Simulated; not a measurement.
# CrF6Dy2Li, PBE: a self-consistent calculation at fixed positions

Program: an electronic-structure code (development build), plane waves with its own PAW datasets. The cell is a known structure type with other elements put in, at an estimated volume. It was generated, and needn't be a real material.

## Input

Lengths are in Å, energies in eV and positions fractional. Keys for the starting density, mixing and convergence are left out.

```yaml
crystal:
  lattice:
    - [0.0, 3.91309237, 3.91309237]
    - [3.91309237, 0.0, 3.91309237]
    - [3.91309237, 3.91309237, 0.0]
  atoms:
    - { symbol: Cr, position: [0.0, 0.0, 0.0] }
    - { symbol: F, position: [0.7707, 0.2293, 0.2293] }
    - { symbol: F, position: [0.2293, 0.7707, 0.2293] }
    - { symbol: F, position: [0.2293, 0.7707, 0.7707] }
    - { symbol: F, position: [0.7707, 0.2293, 0.7707] }
    - { symbol: F, position: [0.2293, 0.2293, 0.7707] }
    - { symbol: F, position: [0.7707, 0.7707, 0.2293] }
    - { symbol: Dy, position: [0.25, 0.25, 0.25] }
    - { symbol: Dy, position: [0.75, 0.75, 0.75] }
    - { symbol: Li, position: [0.5, 0.5, 0.5] }
kpoints:
  mp_grid: { grid: [4, 4, 4], shift: [0.0, 0.0, 0.0] }
magnetization:
  spin_polarized: true
scf:
  occupations: { method: fermi_dirac, width: 0.0132 }
hamiltonian:
  pseudopotentials: { kind: paw }
  xc: pbe
basis:
  ecutwfc: 420
```

## Result

- Free energy: -29648.6489 eV per cell, -2964.8649 eV per atom (its zero depends on the PAW datasets)
- Energy extrapolated to zero smearing: -29648.6472 eV per cell
- Valence electrons: 99
- k-points at the start of the run: 36 (the crystal's symmetry wasn't imposed)
- Spin: collinear
- Total spin moment of the cell: about 10.9 μB

Electrons near each atom are the smooth valence density's integral over a sphere (radii in Å: Cr 1.40, F 0.96, Dy 1.40, Li 1.40). The spheres may overlap, only waves up to 11 Å⁻¹ are summed, and the values aren't ionic charges. The spin moments are the program's own, from other spheres that don't overlap.

| Atom | Electrons | Spin moment, μB |
|---|---|---|
| Cr 1 | 16.27 | 1.54 |
| F 2 | 6.79 | 0.02 |
| F 3 | 6.79 | 0.02 |
| F 4 | 6.79 | 0.02 |
| F 5 | 6.79 | 0.02 |
| F 6 | 6.79 | 0.02 |
| F 7 | 6.79 | 0.02 |
| Dy 8 | 17.90 | 4.17 |
| Dy 9 | 17.90 | 4.17 |
| Li 10 | 3.07 | 0.00 |

Long-wave Fourier components of the smooth valence density, as its integral over the cell times exp(-iG·r), in electrons:

| h k l | d, Å | Re | Im |
|---|---|---|---|
| 0 0 1 | 4.518 | 14.1 | 0.00 |
| 0 1 0 | 4.518 | 14.1 | 0.00 |
| 1 0 0 | 4.518 | 14.1 | 0.00 |
| 1 1 1 | 4.518 | 14.1 | 0.00 |
| 0 1 1 | 3.913 | -4.33 | 0.00 |
| 1 0 1 | 3.913 | -4.33 | 0.00 |
| 1 1 0 | 3.913 | -4.33 | 0.00 |
| 0 1 -1 | 2.767 | 25.0 | 0.00 |
| 1 0 -1 | 2.767 | 25.1 | 0.00 |
| 1 1 2 | 2.767 | 25.1 | 0.00 |
| 1 2 1 | 2.767 | 25.0 | 0.00 |
| 1 -1 0 | 2.767 | 25.0 | 0.00 |
| 2 1 1 | 2.767 | 25.1 | 0.00 |
| 0 1 2 | 2.360 | 5.22 | 0.00 |

This state isn't known to be the ground state. An open f shell has many self-consistent states, and a run often ends in a higher one.
